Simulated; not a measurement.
# Pd7O4Zn3, r2SCAN: a self-consistent calculation at fixed positions

Program: an electronic-structure code (development build), plane waves with its own PAW datasets. The cell is a known structure type with other elements put in, at an estimated volume. It was generated, and needn't be a real material.

## Input

Lengths are in Å, energies in eV and positions fractional. Keys for the starting density, mixing and convergence are left out.

```yaml
crystal:
  lattice:
    - [5.431316, 3.135769, 1.648254]
    - [-5.431316, 3.135769, 1.648254]
    - [0.0, -6.271547, 1.648254]
  atoms:
    - { symbol: Pd, position: [0.54, 0.54, 0.54] }
    - { symbol: O, position: [0.467, 0.648, 0.879] }
    - { symbol: O, position: [0.879, 0.467, 0.648] }
    - { symbol: O, position: [0.648, 0.879, 0.467] }
    - { symbol: O, position: [0.056, 0.056, 0.056] }
    - { symbol: Pd, position: [0.851, 0.592, 0.028] }
    - { symbol: Pd, position: [0.028, 0.851, 0.592] }
    - { symbol: Pd, position: [0.592, 0.028, 0.851] }
    - { symbol: Zn, position: [0.539, 0.371, 0.097] }
    - { symbol: Zn, position: [0.097, 0.539, 0.371] }
    - { symbol: Zn, position: [0.371, 0.097, 0.539] }
    - { symbol: Pd, position: [0.136, 0.383, 0.974] }
    - { symbol: Pd, position: [0.974, 0.136, 0.383] }
    - { symbol: Pd, position: [0.383, 0.974, 0.136] }
kpoints:
  mp_grid: { grid: [4, 4, 4], shift: [0.0, 0.0, 0.0] }
magnetization:
  spin_polarized: false
scf:
  occupations: { method: fermi_dirac }
  lower_state_search: "off"
hamiltonian:
  pseudopotentials: { kind: paw }
  xc: r2scan
basis:
  ecutwfc: 500
```

## Result

- Free energy: -61139.9349 eV per cell, -4367.1382 eV per atom (its zero depends on the PAW datasets)
- Energy extrapolated to zero smearing: -61139.7460 eV per cell
- Valence electrons: 186
- k-points at the start of the run: 14
- Spin: not polarised

Electrons near each atom are the smooth valence density's integral over a sphere (radii in Å: Pd 1.40, O 0.95, Zn 1.40). The spheres may overlap, only waves up to 11 Å⁻¹ are summed, and the values aren't ionic charges.

| Atom | Electrons |
|---|---|
| Pd 1 | 17.36 |
| O 2 | 5.45 |
| O 3 | 5.45 |
| O 4 | 5.45 |
| O 5 | 5.47 |
| Pd 6 | 17.59 |
| Pd 7 | 17.59 |
| Pd 8 | 17.59 |
| Zn 9 | 11.89 |
| Zn 10 | 11.89 |
| Zn 11 | 11.89 |
| Pd 12 | 17.24 |
| Pd 13 | 17.24 |
| Pd 14 | 17.24 |

Long-wave Fourier components of the smooth valence density, as its integral over the cell times exp(-iG·r), in electrons:

| h k l | d, Å | Re | Im |
|---|---|---|---|
| 0 1 -1 | 5.431 | 0.07 | -11.4 |
| 1 0 -1 | 5.431 | 0.07 | 11.4 |
| 1 -1 0 | 5.431 | 0.07 | -11.4 |
| 0 0 1 | 4.377 | 1.84 | -3.23 |
| 0 1 0 | 4.377 | 1.84 | -3.23 |
| 1 0 0 | 4.377 | 1.84 | -3.23 |
| 1 1 -1 | 3.408 | -18.1 | 0.13 |
| 1 -1 1 | 3.408 | -18.1 | 0.13 |
| 1 -1 -1 | 3.408 | -18.1 | -0.13 |
| 1 1 -2 | 3.136 | 2.77 | 4.21 |
| 1 -2 1 | 3.136 | 2.77 | 4.21 |
| 2 -1 -1 | 3.136 | 2.77 | -4.21 |
| 0 1 -2 | 2.887 | -26.6 | -1.16 |
| 0 2 -1 | 2.887 | 9.45 | 13.3 |

This state isn't known to be the ground state.
